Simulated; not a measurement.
# NaOCN, PBE: a self-consistent calculation at fixed positions

Program: an electronic-structure code (development build), plane waves with its own PAW datasets. The cell matches entry 1010310 of the Crystallography Open Database, at 0.987 times its volume per atom.

## Input

Lengths are in Å, energies in eV and positions fractional. Keys for the starting density, mixing and convergence are left out.

```yaml
crystal:
  lattice:
    - [1.169976, -3.362544, 0.0]
    - [0.0, 1.884814, -3.020436]
    - [4.247042, 3.362544, 0.0]
  atoms:
    - { symbol: Na, position: [0.5, 0.5, 0.5] }
    - { symbol: O, position: [0.92, 0.08, 0.76] }
    - { symbol: C, position: [0.995, 0.005, 0.985] }
    - { symbol: "N", position: [0.075, 0.925, 0.225] }
kpoints:
  mp_grid: { grid: [6, 6, 4], shift: [0.5, 0.5, 0.5] }
magnetization:
  spin_polarized: false
scf:
  occupations: { method: fermi_dirac }
  lower_state_search: "off"
hamiltonian:
  pseudopotentials: { kind: paw }
  xc: pbe
basis:
  ecutwfc: 420
```

## Result

- Free energy: -2689.6444 eV per cell, -672.4111 eV per atom (its zero depends on the PAW datasets)
- Energy extrapolated to zero smearing: -2689.6444 eV per cell
- Valence electrons: 24
- k-points at the start of the run: 42
- Spin: not polarised

Electrons near each atom are the smooth valence density's integral over a sphere (radii in Å: Na 1.40, O 0.95, C 1.06, N 1.02). The spheres may overlap, only waves up to 11 Å⁻¹ are summed, and the values aren't ionic charges.

| Atom | Electrons |
|---|---|
| Na 1 | 8.33 |
| O 2 | 6.17 |
| C 3 | 5.96 |
| N 4 | 5.33 |

Long-wave Fourier components of the smooth valence density, as its integral over the cell times exp(-iG·r), in electrons:

| h k l | d, Å | Re | Im |
|---|---|---|---|
| 0 0 1 | 5.012 | -3.74 | 1.14 |
| 0 1 0 | 3.020 | 2.51 | -0.64 |
| 1 0 0 | 3.020 | 2.51 | 0.64 |
| 1 -1 -1 | 3.020 | 2.51 | -0.64 |
| 0 1 1 | 2.853 | 12.8 | 1.08 |
| 1 0 -1 | 2.853 | 12.8 | -1.08 |
| 1 -1 0 | 2.853 | 12.8 | 1.08 |
| 0 0 2 | 2.506 | 1.12 | -0.26 |
| 0 1 -1 | 2.384 | 5.11 | -0.97 |
| 1 -1 -2 | 2.384 | 5.11 | -0.97 |
| 1 0 1 | 2.384 | 5.11 | 0.97 |
| 0 1 2 | 2.153 | -8.68 | 0.50 |
| 1 0 -2 | 2.153 | -8.68 | -0.50 |
| 1 -1 1 | 2.153 | -8.68 | 0.50 |

This state isn't known to be the ground state.
